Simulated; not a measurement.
# TbAl2Ge4Co2Cr2, PBE: a self-consistent calculation at fixed positions

Program: an electronic-structure code (development build), plane waves with its own PAW datasets. The cell is a stack of two films. It was generated, and needn't be a real material.

## Input

Lengths are in Å, energies in eV and positions fractional. Keys for the starting density, mixing and convergence are left out.

```yaml
crystal:
  lattice:
    - [5.989152, -0.001324, 0.02487]
    - [0.000934, -4.229857, -0.013638]
    - [0.034469, 0.026788, 8.354818]
  atoms:
    - { symbol: Tb, position: [0.910517, 0.025821, 0.23372] }
    - { symbol: Al, position: [0.5671, 0.463685, 0.399355] }
    - { symbol: Al, position: [0.250098, 0.432011, 0.098627] }
    - { symbol: Ge, position: [0.142134, 0.498581, 0.453026] }
    - { symbol: Ge, position: [0.704533, 0.559885, 0.082503] }
    - { symbol: Ge, position: [0.194431, 0.813944, 0.602814] }
    - { symbol: Ge, position: [0.73215, 0.346359, 0.748136] }
    - { symbol: Co, position: [0.697705, 0.815071, 0.651107] }
    - { symbol: Co, position: [0.18087, 0.303062, 0.789772] }
    - { symbol: Cr, position: [0.478038, 0.861556, 0.884524] }
    - { symbol: Cr, position: [0.935151, 0.838029, 0.861549] }
kpoints:
  mp_grid: { grid: [3, 4, 2], shift: [0.0, 0.5, 0.0] }
magnetization:
  spin_polarized: false
scf:
  occupations: { method: fermi_dirac }
  lower_state_search: "off"
hamiltonian:
  pseudopotentials: { kind: paw }
  xc: pbe
basis:
  ecutwfc: 420
```

## Result

- Free energy: -45194.4574 eV per cell, -4108.5870 eV per atom (its zero depends on the PAW datasets)
- Energy extrapolated to zero smearing: -45193.8656 eV per cell
- Valence electrons: 143
- k-points at the start of the run: 12
- Spin: not polarised

Electrons near each atom are the smooth valence density's integral over a sphere (radii in Å: Tb 1.40, Al 1.40, Ge 1.40, Co 1.39, Cr 1.40). The spheres may overlap, only waves up to 11 Å⁻¹ are summed, and the values aren't ionic charges.

| Atom | Electrons |
|---|---|
| Tb 1 | 16.98 |
| Al 2 | 1.88 |
| Al 3 | 1.86 |
| Ge 4 | 13.66 |
| Ge 5 | 13.10 |
| Ge 6 | 13.66 |
| Ge 7 | 13.18 |
| Co 8 | 17.00 |
| Co 9 | 16.51 |
| Cr 10 | 13.16 |
| Cr 11 | 13.45 |

Long-wave Fourier components of the smooth valence density, as its integral over the cell times exp(-iG·r), in electrons:

| h k l | d, Å | Re | Im |
|---|---|---|---|
| 0 0 1 | 8.354 | 2.89 | 38.3 |
| 1 0 0 | 5.989 | 19.9 | 14.4 |
| 1 0 1 | 4.887 | -3.56 | 8.05 |
| 1 0 -1 | 4.848 | -12.7 | 25.4 |
| 0 1 0 | 4.230 | 1.92 | 19.8 |
| 0 0 2 | 4.177 | -24.0 | -2.11 |
| 0 1 -1 | 3.784 | 12.0 | -4.74 |
| 0 1 1 | 3.764 | -3.59 | -2.04 |
| 1 1 0 | 3.456 | -6.69 | -1.08 |
| 1 -1 0 | 3.454 | 15.5 | 14.2 |
| 1 0 2 | 3.440 | 8.53 | -9.93 |
| 1 0 -2 | 3.413 | -30.6 | -21.7 |
| 1 -1 1 | 3.204 | 15.8 | -13.2 |
| 1 1 -1 | 3.194 | -6.80 | 4.20 |

This state isn't known to be the ground state.
